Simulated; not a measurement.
# Cs2Gd2Zn2Se6, PBE: a self-consistent calculation at fixed positions

Program: an electronic-structure code (development build), plane waves with its own PAW datasets. The cell matches entry 4320317 of the Crystallography Open Database, at 1.040 times its volume per atom.

## Input

Lengths are in Å, energies in eV and positions fractional. Keys for the starting density, mixing and convergence are left out.

```yaml
crystal:
  lattice:
    - [4.223483, 0.0, 0.0]
    - [2.111742, -7.986663, 0.0]
    - [0.0, 0.0, -11.154376]
  atoms:
    - { symbol: Cs, position: [0.74062, 0.51876, 0.75] }
    - { symbol: Cs, position: [0.25938, 0.48124, 0.25] }
    - { symbol: Gd, position: [0.0, 0.0, 0.0] }
    - { symbol: Gd, position: [0.0, 0.0, 0.5] }
    - { symbol: Zn, position: [0.4595, 0.081, 0.75] }
    - { symbol: Zn, position: [0.5405, 0.919, 0.25] }
    - { symbol: Se, position: [0.38022, 0.23956, 0.93982] }
    - { symbol: Se, position: [0.61978, 0.76044, 0.43982] }
    - { symbol: Se, position: [0.61978, 0.76044, 0.06018] }
    - { symbol: Se, position: [0.38022, 0.23956, 0.56018] }
    - { symbol: Se, position: [0.05448, 0.89104, 0.75] }
    - { symbol: Se, position: [0.94552, 0.10896, 0.25] }
kpoints:
  mp_grid: { grid: [5, 3, 2], shift: [0.0, 0.5, 0.0] }
magnetization:
  spin_polarized: false
scf:
  occupations: { method: fermi_dirac }
  lower_state_search: "off"
hamiltonian:
  pseudopotentials: { kind: paw }
  xc: pbe
basis:
  ecutwfc: 420
```

## Result

- Free energy: -69460.9524 eV per cell, -5788.4127 eV per atom (its zero depends on the PAW datasets)
- Energy extrapolated to zero smearing: -69460.0932 eV per cell
- Valence electrons: 174
- k-points at the start of the run: 16
- Spin: not polarised

Electrons near each atom are the smooth valence density's integral over a sphere (radii in Å: Cs 1.40, Gd 1.40, Zn 1.40, Se 1.40). The spheres may overlap, only waves up to 11 Å⁻¹ are summed, and the values aren't ionic charges.

| Atom | Electrons |
|---|---|
| Cs 1 | 6.70 |
| Cs 2 | 6.70 |
| Gd 3 | 15.76 |
| Gd 4 | 15.76 |
| Zn 5 | 11.28 |
| Zn 6 | 11.28 |
| Se 7 | 15.06 |
| Se 8 | 15.06 |
| Se 9 | 15.06 |
| Se 10 | 15.06 |
| Se 11 | 15.10 |
| Se 12 | 15.10 |

Long-wave Fourier components of the smooth valence density, as its integral over the cell times exp(-iG·r), in electrons:

| h k l | d, Å | Re | Im |
|---|---|---|---|
| 0 1 0 | 7.987 | 64.7 | 0.00 |
| 0 1 1 | 6.494 | 12.2 | 0.00 |
| 0 1 -1 | 6.494 | -12.2 | 0.00 |
| 0 0 2 | 5.577 | 9.15 | 0.00 |
| 0 1 2 | 4.573 | 2.39 | 0.00 |
| 0 1 -2 | 4.573 | 2.39 | 0.00 |
| 1 0 0 | 4.083 | -6.68 | 0.00 |
| 1 1 0 | 4.083 | -6.68 | 0.00 |
| 0 2 0 | 3.993 | -0.86 | 0.00 |
| 1 0 1 | 3.834 | 16.9 | 0.00 |
| 1 0 -1 | 3.834 | -16.9 | 0.00 |
| 1 1 1 | 3.834 | -16.9 | 0.00 |
| 1 1 -1 | 3.834 | 16.9 | 0.00 |
| 0 2 1 | 3.760 | -4.02 | 0.00 |

This state isn't known to be the ground state.
